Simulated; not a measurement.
# Ba2Hg, PBE: a self-consistent calculation at fixed positions

Program: an electronic-structure code (development build), plane waves with its own PAW datasets. The cell matches entry 1542139 of the Crystallography Open Database, at 0.996 times its volume per atom.

## Input

Lengths are in Å, energies in eV and positions fractional. Keys for the starting density, mixing and convergence are left out.

```yaml
crystal:
  lattice:
    - [0.0, 4.194297, 0.0]
    - [4.194297, 0.0, 0.0]
    - [2.097148, 2.097148, -7.584687]
  atoms:
    - { symbol: Ba, position: [0.37, 0.37, 0.26] }
    - { symbol: Ba, position: [0.63, 0.63, 0.74] }
    - { symbol: Hg, position: [0.0, 0.0, 0.0] }
kpoints:
  mp_grid: { grid: [5, 5, 3], shift: [0.0, 0.0, 0.0] }
magnetization:
  spin_polarized: false
scf:
  occupations: { method: fermi_dirac }
  lower_state_search: "off"
hamiltonian:
  pseudopotentials: { kind: paw }
  xc: pbe
basis:
  ecutwfc: 420
```

## Result

- Free energy: -25713.7448 eV per cell, -8571.2483 eV per atom (its zero depends on the PAW datasets)
- Energy extrapolated to zero smearing: -25713.6922 eV per cell
- Valence electrons: 40
- k-points at the start of the run: 24
- Spin: not polarised

Electrons near each atom are the smooth valence density's integral over a sphere (radii in Å: Ba 1.40, Hg 1.40). The spheres may overlap, only waves up to 11 Å⁻¹ are summed, and the values aren't ionic charges.

| Atom | Electrons |
|---|---|
| Ba 1 | 7.35 |
| Ba 2 | 7.35 |
| Hg 3 | 18.58 |

Long-wave Fourier components of the smooth valence density, as its integral over the cell times exp(-iG·r), in electrons:

| h k l | d, Å | Re | Im |
|---|---|---|---|
| 0 0 1 | 7.585 | 17.5 | 0.00 |
| 1 0 1 | 4.043 | 8.19 | 0.00 |
| 0 1 0 | 4.043 | 8.18 | 0.00 |
| 0 1 1 | 4.043 | 8.19 | 0.00 |
| 1 0 0 | 4.043 | 8.18 | 0.00 |
| 0 0 2 | 3.792 | 5.17 | 0.00 |
| 0 1 2 | 3.228 | 19.1 | 0.00 |
| 1 0 2 | 3.228 | 19.1 | 0.00 |
| 0 1 -1 | 3.228 | 19.1 | 0.00 |
| 1 0 -1 | 3.228 | 19.1 | 0.00 |
| 1 -1 0 | 2.966 | 19.1 | 0.00 |
| 1 1 1 | 2.966 | 19.1 | 0.00 |
| 1 1 2 | 2.762 | 11.1 | 0.00 |
| 1 1 0 | 2.762 | 11.1 | 0.00 |

This state isn't known to be the ground state.
